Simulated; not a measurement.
# Ni, PBE: a self-consistent calculation at fixed positions

Program: an electronic-structure code (development build), plane waves with its own PAW datasets. The system is an isolated atom, molecule or cluster in a periodic box.

## Input

Lengths are in Å, energies in eV and positions fractional. Keys for the starting density, mixing and convergence are left out.

```yaml
crystal:
  lattice:
    - [11.235296, 0.0, 0.0]
    - [0.0, 11.440565, 0.0]
    - [0.0, 0.0, 11.312422]
  atoms:
    - { symbol: Ni, position: [0.5, 0.5, 0.5], spin: 2.0 }
kpoints:
  mp_grid: { grid: [1, 1, 1], shift: [0.0, 0.0, 0.0] }
magnetization:
  spin_polarized: true
scf:
  occupations: { method: fermi_dirac }
hamiltonian:
  pseudopotentials: { kind: paw }
  xc: pbe
basis:
  ecutwfc: 420
```

## Result

- Free energy: -5835.1065 eV per cell, -5835.1065 eV per atom (its zero depends on the PAW datasets)
- Energy extrapolated to zero smearing: -5835.0108 eV per cell
- Valence electrons: 18
- k-points at the start of the run: 1
- Spin: collinear
- Total spin moment of the cell: about 2.0 μB

Electrons near each atom are the smooth valence density's integral over a sphere (radii in Å: Ni 1.38). The spheres may overlap, only waves up to 11 Å⁻¹ are summed, and the values aren't ionic charges. The spin moments are the program's own, from other spheres that don't overlap.

| Atom | Electrons | Spin moment, μB |
|---|---|---|
| Ni 1 | 16.79 | 2.00 |

Long-wave Fourier components of the smooth valence density, as its integral over the cell times exp(-iG·r), in electrons:

| h k l | d, Å | Re | Im |
|---|---|---|---|
| 0 1 0 | 11.441 | -17.6 | 0.00 |
| 0 0 1 | 11.312 | -17.5 | 0.00 |
| 1 0 0 | 11.235 | -17.5 | 0.00 |
| 0 1 1 | 8.044 | 17.1 | 0.00 |
| 0 1 -1 | 8.044 | 17.1 | 0.00 |
| 1 1 0 | 8.016 | 17.1 | 0.00 |
| 1 -1 0 | 8.016 | 17.1 | 0.00 |
| 1 0 1 | 7.972 | 17.1 | 0.00 |
| 1 0 -1 | 7.972 | 17.1 | 0.00 |
| 1 1 1 | 6.540 | -16.7 | 0.00 |
| 1 1 -1 | 6.540 | -16.7 | 0.00 |
| 1 -1 1 | 6.540 | -16.7 | 0.00 |
| 1 -1 -1 | 6.540 | -16.7 | 0.00 |
| 0 2 0 | 5.720 | 16.4 | 0.00 |

This state isn't known to be the ground state.
